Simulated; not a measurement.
# K4Ge2Al4, BLYP: a self-consistent calculation at fixed positions

Program: an electronic-structure code (development build), plane waves with its own PAW datasets. The cell is a known structure type with other elements put in, then strained and with its atoms displaced. It was generated, and needn't be a real material.

## Input

Lengths are in Å, energies in eV and positions fractional. Keys for the starting density, mixing and convergence are left out.

```yaml
crystal:
  lattice:
    - [-0.020747, 0.0531, 6.288916]
    - [6.300514, -3.301619, 3.094904]
    - [6.343334, 3.343365, -3.13702]
  atoms:
    - { symbol: K, position: [0.332982, 0.036729, 0.69497] }
    - { symbol: K, position: [0.619357, 0.973981, 0.306586] }
    - { symbol: K, position: [0.17433, 0.729265, 0.010243] }
    - { symbol: K, position: [0.813301, 0.288585, 0.01808] }
    - { symbol: Ge, position: [0.257758, 0.497415, 0.500525] }
    - { symbol: Ge, position: [0.726382, 0.532081, 0.460335] }
    - { symbol: Al, position: [0.298291, 0.809299, 0.410555] }
    - { symbol: Al, position: [0.674828, 0.221566, 0.577619] }
    - { symbol: Al, position: [0.178994, 0.386755, 0.784408] }
    - { symbol: Al, position: [0.827922, 0.552087, 0.216027] }
kpoints:
  mp_grid: { grid: [4, 3, 3], shift: [0.5, 0.5, 0.5] }
magnetization:
  spin_polarized: false
scf:
  occupations: { method: fermi_dirac, width: 0.0361 }
  lower_state_search: "off"
hamiltonian:
  pseudopotentials: { kind: paw }
  xc: blyp
basis:
  ecutwfc: 420
```

## Result

- Free energy: -16942.7830 eV per cell, -1694.2783 eV per atom (its zero depends on the PAW datasets)
- Energy extrapolated to zero smearing: -16942.7737 eV per cell
- Valence electrons: 76
- k-points at the start of the run: 18
- Spin: not polarised

Electrons near each atom are the smooth valence density's integral over a sphere (radii in Å: K 1.40, Ge 1.40, Al 1.40). The spheres may overlap, only waves up to 11 Å⁻¹ are summed, and the values aren't ionic charges.

| Atom | Electrons |
|---|---|
| K 1 | 7.95 |
| K 2 | 7.94 |
| K 3 | 7.91 |
| K 4 | 7.93 |
| Ge 5 | 13.36 |
| Ge 6 | 13.44 |
| Al 7 | 2.13 |
| Al 8 | 2.16 |
| Al 9 | 2.14 |
| Al 10 | 2.25 |

Long-wave Fourier components of the smooth valence density, as its integral over the cell times exp(-iG·r), in electrons:

| h k l | d, Å | Re | Im |
|---|---|---|---|
| 0 1 1 | 6.322 | 22.3 | 1.50 |
| 0 0 1 | 5.935 | -17.7 | -4.50 |
| 0 1 0 | 5.902 | -15.4 | 1.21 |
| 1 0 -1 | 5.645 | -2.35 | -0.19 |
| 1 1 0 | 5.615 | 0.35 | -2.09 |
| 1 0 0 | 4.623 | -4.71 | -1.23 |
| 1 1 -1 | 4.546 | 9.56 | -0.09 |
| 1 -1 -1 | 3.732 | -17.3 | -3.96 |
| 1 1 1 | 3.731 | 13.5 | -0.36 |
| 1 0 -2 | 3.707 | 15.4 | 2.18 |
| 1 2 0 | 3.674 | -12.6 | 0.01 |
| 0 1 2 | 3.578 | -33.3 | -1.82 |
| 0 2 1 | 3.556 | -30.7 | 2.54 |
| 1 -1 -2 | 3.512 | -1.49 | -1.23 |

This state isn't known to be the ground state.
